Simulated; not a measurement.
# Ni8Si2Y2, LDA +U: a self-consistent calculation at fixed positions

Program: an electronic-structure code (development build), plane waves with its own PAW datasets. The cell is a known structure type with other elements put in, at an estimated volume. It was generated, and needn't be a real material.

## Input

Lengths are in Å, energies in eV and positions fractional. Keys for the starting density, mixing and convergence are left out.

```yaml
crystal:
  lattice:
    - [2.349756, 4.069895, 0.0]
    - [-2.349756, 4.069895, 0.0]
    - [0.0, 0.0, 7.253489]
  atoms:
    - { symbol: Ni, position: [0.3333, 0.3334, 0.0] }
    - { symbol: Ni, position: [0.6666, 0.6667, 0.0] }
    - { symbol: Si, position: [0.3333, 0.3334, 0.5] }
    - { symbol: Si, position: [0.6666, 0.6667, 0.5] }
    - { symbol: "Y", position: [0.0, 0.0, 0.0] }
    - { symbol: Ni, position: [0.5, 0.5, 0.29] }
    - { symbol: Ni, position: [0.5, 0.0, 0.29] }
    - { symbol: Ni, position: [0.0, 0.5, 0.29] }
    - { symbol: Ni, position: [0.0, 0.5, 0.71] }
    - { symbol: Ni, position: [0.5, 0.0, 0.71] }
    - { symbol: Ni, position: [0.5, 0.5, 0.71] }
    - { symbol: "Y", position: [0.0, 0.0, 0.5] }
kpoints:
  mp_grid: { grid: [5, 5, 3], shift: [0.0, 0.0, 0.5] }
magnetization:
  spin_polarized: false
scf:
  occupations: { method: fermi_dirac }
  lower_state_search: "off"
hamiltonian:
  pseudopotentials: { kind: paw }
  xc: lda
  hubbard:
    projectors: all-electron-ortho-atomic
    sites: [{ species: Ni, l: d, u_eff: 4.73 }]
basis:
  ecutwfc: 420
```

## Result

- Free energy: -54881.1580 eV per cell, -4573.4298 eV per atom (its zero depends on the PAW datasets)
- Energy extrapolated to zero smearing: -54881.0635 eV per cell
- Valence electrons: 174
- k-points at the start of the run: 18
- Spin: not polarised

Electrons near each atom are the smooth valence density's integral over a sphere (radii in Å: Ni 1.38, Si 1.40, Y 1.40). The spheres may overlap, only waves up to 11 Å⁻¹ are summed, and the values aren't ionic charges.

| Atom | Electrons |
|---|---|
| Ni 1 | 17.96 |
| Ni 2 | 17.96 |
| Si 3 | 5.95 |
| Si 4 | 5.95 |
| Y 5 | 9.02 |
| Ni 6 | 18.70 |
| Ni 7 | 18.70 |
| Ni 8 | 18.70 |
| Ni 9 | 18.70 |
| Ni 10 | 18.70 |
| Ni 11 | 18.70 |
| Y 12 | 9.35 |

Eigenvalues of the Hubbard occupation matrices (for one spin):

- Ni 1 3d: 0.88 0.88 0.92 0.92 0.92
- Ni 2 3d: 0.88 0.88 0.92 0.92 0.92
- Ni 6 3d: 0.89 0.89 0.90 0.92 0.93
- Ni 7 3d: 0.89 0.89 0.90 0.92 0.93
- Ni 8 3d: 0.89 0.89 0.90 0.92 0.93
- Ni 9 3d: 0.89 0.89 0.90 0.92 0.93
- Ni 10 3d: 0.89 0.89 0.90 0.92 0.93
- Ni 11 3d: 0.89 0.89 0.90 0.92 0.93

Long-wave Fourier components of the smooth valence density, as its integral over the cell times exp(-iG·r), in electrons:

| h k l | d, Å | Re | Im |
|---|---|---|---|
| 0 0 1 | 7.253 | 2.17 | 0.00 |
| 0 1 0 | 4.070 | -34.2 | 0.01 |
| 1 0 0 | 4.070 | -34.2 | -0.01 |
| 1 1 0 | 4.070 | -34.2 | 0.00 |
| 0 0 2 | 3.627 | -31.8 | 0.00 |
| 0 1 1 | 3.549 | -5.79 | 0.00 |
| 0 1 -1 | 3.549 | -5.79 | 0.00 |
| 1 0 1 | 3.549 | -5.79 | 0.00 |
| 1 0 -1 | 3.549 | -5.79 | 0.00 |
| 1 1 1 | 3.549 | -5.79 | 0.00 |
| 1 1 -1 | 3.549 | -5.79 | 0.00 |
| 0 1 2 | 2.708 | 18.3 | 0.00 |
| 0 1 -2 | 2.708 | 18.3 | 0.00 |
| 1 0 2 | 2.708 | 18.3 | 0.00 |

This state isn't known to be the ground state.
